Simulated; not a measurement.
# Au6Cd10, r2SCAN: a self-consistent calculation at fixed positions

Program: an electronic-structure code (development build), plane waves with its own PAW datasets. The cell is a known structure type with other elements put in, at an estimated volume, with no exact symmetry. It was generated, and needn't be a real material.

## Input

Lengths are in Å, energies in eV and positions fractional. Keys for the starting density, mixing and convergence are left out.

```yaml
crystal:
  lattice:
    - [-0.09774232, -0.0427131, 5.29338297]
    - [5.28619226, -5.466697, 2.59153878]
    - [5.36350164, 5.44626406, -2.78746258]
  atoms:
    - { symbol: Au, position: [0.632818, 0.523962, 0.807491] }
    - { symbol: Au, position: [0.171445, 0.144121, 0.521677] }
    - { symbol: Au, position: [0.321291, 0.489726, 0.170699] }
    - { symbol: Au, position: [0.863725, 0.835342, 0.500571] }
    - { symbol: Au, position: [0.252881, 0.017745, 0.975141] }
    - { symbol: Au, position: [0.748219, 0.966379, 0.002793] }
    - { symbol: Cd, position: [0.228086, 0.839113, 0.301678] }
    - { symbol: Cd, position: [0.057855, 0.676172, 0.84286] }
    - { symbol: Cd, position: [0.823898, 0.151274, 0.683342] }
    - { symbol: Cd, position: [0.887166, 0.299986, 0.146855] }
    - { symbol: Cd, position: [0.348834, 0.312594, 0.84346] }
    - { symbol: Cd, position: [0.391619, 0.865204, 0.689737] }
    - { symbol: Cd, position: [0.737789, 0.670437, 0.123968] }
    - { symbol: Cd, position: [0.54461, 0.148703, 0.319623] }
    - { symbol: Cd, position: [0.769571, 0.473229, 0.493251] }
    - { symbol: Cd, position: [0.25116, 0.497177, 0.514576] }
kpoints:
  mp_grid: { grid: [4, 3, 3], shift: [0.5, 0.0, 0.5] }
magnetization:
  spin_polarized: false
scf:
  occupations: { method: gaussian, width: 0.1168 }
  lower_state_search: "off"
hamiltonian:
  pseudopotentials: { kind: paw }
  xc: r2scan
basis:
  ecutwfc: 500
```

## Result

- Free energy: -161663.8094 eV per cell, -10103.9881 eV per atom (its zero depends on the PAW datasets)
- Energy extrapolated to zero smearing: -161663.7973 eV per cell
- Valence electrons: 314
- k-points at the start of the run: 18
- Spin: not polarised

Electrons near each atom are the smooth valence density's integral over a sphere (radii in Å: Au 1.40, Cd 1.40). The spheres may overlap, only waves up to 11 Å⁻¹ are summed, and the values aren't ionic charges.

| Atom | Electrons |
|---|---|
| Au 1 | 18.06 |
| Au 2 | 18.03 |
| Au 3 | 17.91 |
| Au 4 | 17.91 |
| Au 5 | 18.03 |
| Au 6 | 18.05 |
| Cd 7 | 18.73 |
| Cd 8 | 18.77 |
| Cd 9 | 18.89 |
| Cd 10 | 18.71 |
| Cd 11 | 18.83 |
| Cd 12 | 18.97 |
| Cd 13 | 18.81 |
| Cd 14 | 18.76 |
| Cd 15 | 18.90 |
| Cd 16 | 18.97 |

Long-wave Fourier components of the smooth valence density, as its integral over the cell times exp(-iG·r), in electrons:

| h k l | d, Å | Re | Im |
|---|---|---|---|
| 0 1 0 | 7.621 | -3.47 | -1.24 |
| 0 0 1 | 7.589 | -5.81 | 9.67 |
| 0 1 -1 | 5.435 | 3.00 | 4.70 |
| 0 1 1 | 5.322 | 0.56 | 8.45 |
| 1 0 -1 | 4.809 | -14.0 | 8.32 |
| 1 1 -1 | 4.787 | -13.4 | 0.55 |
| 1 0 0 | 4.727 | -0.09 | -4.05 |
| 1 1 0 | 4.669 | 5.55 | 2.73 |
| 0 2 0 | 3.811 | 14.5 | -0.84 |
| 0 0 2 | 3.794 | 7.48 | -6.81 |
| 1 1 -2 | 3.624 | 2.21 | 7.00 |
| 1 0 -2 | 3.616 | 2.31 | 24.5 |
| 1 -1 -1 | 3.597 | 8.93 | -11.1 |
| 1 -1 0 | 3.579 | 2.95 | -15.9 |

This state isn't known to be the ground state.
